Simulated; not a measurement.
# Sc4Sn2Co4, PBE: a self-consistent calculation at fixed positions

Program: an electronic-structure code (development build), plane waves with its own PAW datasets. The cell is disordered. It was generated, and needn't be a real material.

## Input

Lengths are in Å, energies in eV and positions fractional. Keys for the starting density, mixing and convergence are left out.

```yaml
crystal:
  lattice:
    - [5.824118, -0.667211, 0.368782]
    - [-0.302111, 5.766525, 0.715837]
    - [0.124463, -0.998231, 5.149803]
  atoms:
    - { symbol: Sc, position: [0.33082, 0.254641, 0.543458] }
    - { symbol: Sc, position: [0.070365, 0.3318, 0.13012] }
    - { symbol: Sc, position: [0.124046, 0.792059, 0.382142] }
    - { symbol: Sc, position: [0.543247, 0.514309, 0.961325] }
    - { symbol: Sn, position: [0.896681, 0.34251, 0.676409] }
    - { symbol: Sn, position: [0.895823, 0.871148, 0.980196] }
    - { symbol: Co, position: [0.70001, 0.558227, 0.411286] }
    - { symbol: Co, position: [0.317999, 0.95941, 0.905711] }
    - { symbol: Co, position: [0.711501, 0.943176, 0.590011] }
    - { symbol: Co, position: [0.635267, 0.136004, 0.178521] }
kpoints:
  mp_grid: { grid: [3, 3, 4], shift: [0.5, 0.0, 0.0] }
magnetization:
  spin_polarized: false
scf:
  occupations: { method: fermi_dirac }
  lower_state_search: "off"
hamiltonian:
  pseudopotentials: { kind: paw }
  xc: pbe
basis:
  ecutwfc: 420
```

## Result

- Free energy: -41094.1700 eV per cell, -4109.4170 eV per atom (its zero depends on the PAW datasets)
- Energy extrapolated to zero smearing: -41093.9563 eV per cell
- Valence electrons: 140
- k-points at the start of the run: 19
- Spin: not polarised

Electrons near each atom are the smooth valence density's integral over a sphere (radii in Å: Sc 1.40, Sn 1.40, Co 1.39). The spheres may overlap, only waves up to 11 Å⁻¹ are summed, and the values aren't ionic charges.

| Atom | Electrons |
|---|---|
| Sc 1 | 9.82 |
| Sc 2 | 9.82 |
| Sc 3 | 9.62 |
| Sc 4 | 9.76 |
| Sn 5 | 12.69 |
| Sn 6 | 12.64 |
| Co 7 | 16.81 |
| Co 8 | 16.57 |
| Co 9 | 16.69 |
| Co 10 | 16.70 |

Long-wave Fourier components of the smooth valence density, as its integral over the cell times exp(-iG·r), in electrons:

| h k l | d, Å | Re | Im |
|---|---|---|---|
| 1 0 0 | 5.774 | -4.95 | 25.8 |
| 0 1 0 | 5.739 | 15.4 | -5.67 |
| 0 0 1 | 5.210 | -0.73 | -1.45 |
| 1 -1 0 | 4.415 | -1.77 | -10.7 |
| 1 0 1 | 4.070 | 4.79 | -13.5 |
| 0 1 -1 | 3.964 | 16.5 | -10.2 |
| 1 1 0 | 3.795 | -6.51 | -1.86 |
| 0 1 1 | 3.759 | 10.1 | 7.41 |
| 1 0 -1 | 3.693 | -6.62 | -17.6 |
| 1 -1 1 | 3.578 | -13.0 | 0.67 |
| 1 -1 -1 | 3.192 | 1.21 | -6.03 |
| 1 1 1 | 3.111 | 21.5 | -7.20 |
| 1 1 -1 | 3.026 | -1.86 | 4.11 |
| 2 0 0 | 2.887 | -20.5 | -9.54 |

This state isn't known to be the ground state.
